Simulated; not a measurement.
# B4Ag2Na6, r2SCAN: a self-consistent calculation at fixed positions

Program: an electronic-structure code (development build), plane waves with its own PAW datasets. The cell is a known structure type with other elements put in, then strained and with its atoms displaced. It was generated, and needn't be a real material.

## Input

Lengths are in Å, energies in eV and positions fractional. Keys for the starting density, mixing and convergence are left out.

```yaml
crystal:
  lattice:
    - [0.1914, -0.116592, 6.157805]
    - [5.362871, -0.024547, 0.176528]
    - [2.561233, 5.749278, -3.097974]
  atoms:
    - { symbol: B, position: [0.124727, 0.166487, 0.243861] }
    - { symbol: B, position: [0.845813, 0.823301, 0.725582] }
    - { symbol: B, position: [0.402488, 0.408588, 0.703042] }
    - { symbol: B, position: [0.581578, 0.612325, 0.243357] }
    - { symbol: Ag, position: [0.999908, 0.997574, 0.971692] }
    - { symbol: Ag, position: [0.506236, 0.995562, 0.961426] }
    - { symbol: Na, position: [0.521385, 0.757618, 0.479135] }
    - { symbol: Na, position: [0.02292, 0.215095, 0.550422] }
    - { symbol: Na, position: [0.501291, 0.226956, 0.540695] }
    - { symbol: Na, position: [0.034316, 0.727375, 0.475807] }
    - { symbol: Na, position: [0.267527, 0.467254, 0.986008] }
    - { symbol: Na, position: [0.764793, 0.508752, 0.99835] }
kpoints:
  mp_grid: { grid: [4, 4, 3], shift: [0.0, 0.0, 0.5] }
magnetization:
  spin_polarized: false
scf:
  occupations: { method: fermi_dirac }
  lower_state_search: "off"
hamiltonian:
  pseudopotentials: { kind: paw }
  xc: r2scan
basis:
  ecutwfc: 500
```

## Result

- Free energy: -24749.6941 eV per cell, -2062.4745 eV per atom (its zero depends on the PAW datasets)
- Energy extrapolated to zero smearing: -24749.5844 eV per cell
- Valence electrons: 104
- k-points at the start of the run: 26
- Spin: not polarised

Electrons near each atom are the smooth valence density's integral over a sphere (radii in Å: B 1.15, Ag 1.40, Na 1.40). The spheres may overlap, only waves up to 11 Å⁻¹ are summed, and the values aren't ionic charges.

| Atom | Electrons |
|---|---|
| B 1 | 2.39 |
| B 2 | 2.51 |
| B 3 | 2.57 |
| B 4 | 2.42 |
| Ag 5 | 18.22 |
| Ag 6 | 18.30 |
| Na 7 | 8.80 |
| Na 8 | 8.51 |
| Na 9 | 8.82 |
| Na 10 | 8.54 |
| Na 11 | 8.55 |
| Na 12 | 8.64 |

Long-wave Fourier components of the smooth valence density, as its integral over the cell times exp(-iG·r), in electrons:

| h k l | d, Å | Re | Im |
|---|---|---|---|
| 0 0 1 | 5.700 | 16.6 | 9.96 |
| 1 0 -1 | 5.495 | 1.36 | 3.41 |
| 1 0 0 | 5.327 | -1.36 | -0.97 |
| 0 1 0 | 4.860 | 17.3 | 0.01 |
| 0 1 1 | 4.833 | 19.6 | 5.52 |
| 1 1 0 | 4.171 | -3.12 | 0.32 |
| 1 -1 -1 | 3.915 | 2.00 | 0.29 |
| 1 1 -1 | 3.417 | 5.45 | 0.72 |
| 1 1 1 | 3.317 | -6.12 | -1.79 |
| 1 0 -2 | 3.287 | 0.06 | 0.79 |
| 1 -1 -2 | 3.256 | -3.04 | 3.64 |
| 1 -1 0 | 3.200 | 7.39 | 0.97 |
| 1 0 1 | 3.179 | 0.52 | 1.26 |
| 0 1 -1 | 3.109 | 5.77 | -6.41 |

This state isn't known to be the ground state.
